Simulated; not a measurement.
# Ni2As4P, PBE: a self-consistent calculation at fixed positions

Program: an electronic-structure code (development build), plane waves with its own PAW datasets. The cell is a crystal's, with a point defect. It was generated, and needn't be a real material.

## Input

Lengths are in Å, energies in eV and positions fractional. Keys for the starting density, mixing and convergence are left out.

```yaml
crystal:
  lattice:
    - [5.113519, -0.132216, -0.127118]
    - [-0.161033, 6.224624, 0.026012]
    - [-0.094702, 0.015911, 3.771494]
  atoms:
    - { symbol: Ni, position: [0.969113, 0.978364, 0.999053] }
    - { symbol: Ni, position: [0.484106, 0.495538, 0.46729] }
    - { symbol: As, position: [0.189283, 0.396445, 0.009494] }
    - { symbol: As, position: [0.757798, 0.677254, 0.022259] }
    - { symbol: As, position: [0.687506, 0.157956, 0.477273] }
    - { symbol: As, position: [0.320709, 0.865692, 0.54157] }
    - { symbol: P, position: [0.184831, 0.180356, 0.532618] }
kpoints:
  mp_grid: { grid: [4, 3, 5], shift: [0.0, 0.5, 0.0] }
magnetization:
  spin_polarized: false
scf:
  occupations: { method: fermi_dirac }
  lower_state_search: "off"
hamiltonian:
  pseudopotentials: { kind: paw }
  xc: pbe
basis:
  ecutwfc: 420
```

## Result

- Free energy: -31857.5957 eV per cell, -4551.0851 eV per atom (its zero depends on the PAW datasets)
- Energy extrapolated to zero smearing: -31857.5361 eV per cell
- Valence electrons: 101
- k-points at the start of the run: 31
- Spin: not polarised

Electrons near each atom are the smooth valence density's integral over a sphere (radii in Å: Ni 1.38, As 1.40, P 1.39). The spheres may overlap, only waves up to 11 Å⁻¹ are summed, and the values aren't ionic charges.

| Atom | Electrons |
|---|---|
| Ni 1 | 17.89 |
| Ni 2 | 17.88 |
| As 3 | 14.26 |
| As 4 | 14.08 |
| As 5 | 14.07 |
| As 6 | 14.26 |
| P 7 | 5.28 |

Long-wave Fourier components of the smooth valence density, as its integral over the cell times exp(-iG·r), in electrons:

| h k l | d, Å | Re | Im |
|---|---|---|---|
| 0 1 0 | 6.218 | 1.15 | 1.01 |
| 1 0 0 | 5.104 | -3.84 | -0.42 |
| 1 -1 0 | 4.048 | 23.8 | 6.37 |
| 1 1 0 | 3.849 | 17.9 | 5.08 |
| 0 0 1 | 3.768 | -1.82 | -3.39 |
| 0 1 1 | 3.232 | -0.49 | 13.5 |
| 0 1 -1 | 3.213 | 3.64 | 2.88 |
| 0 2 0 | 3.109 | 17.2 | 5.71 |
| 1 0 -1 | 3.106 | 34.1 | 3.71 |
| 1 0 1 | 2.962 | 42.3 | 7.82 |
| 1 -1 -1 | 2.820 | 26.8 | 10.1 |
| 1 1 -1 | 2.739 | -28.4 | 6.42 |
| 1 -2 0 | 2.718 | -28.9 | -13.1 |
| 1 -1 1 | 2.700 | 28.1 | 0.63 |

This state isn't known to be the ground state.
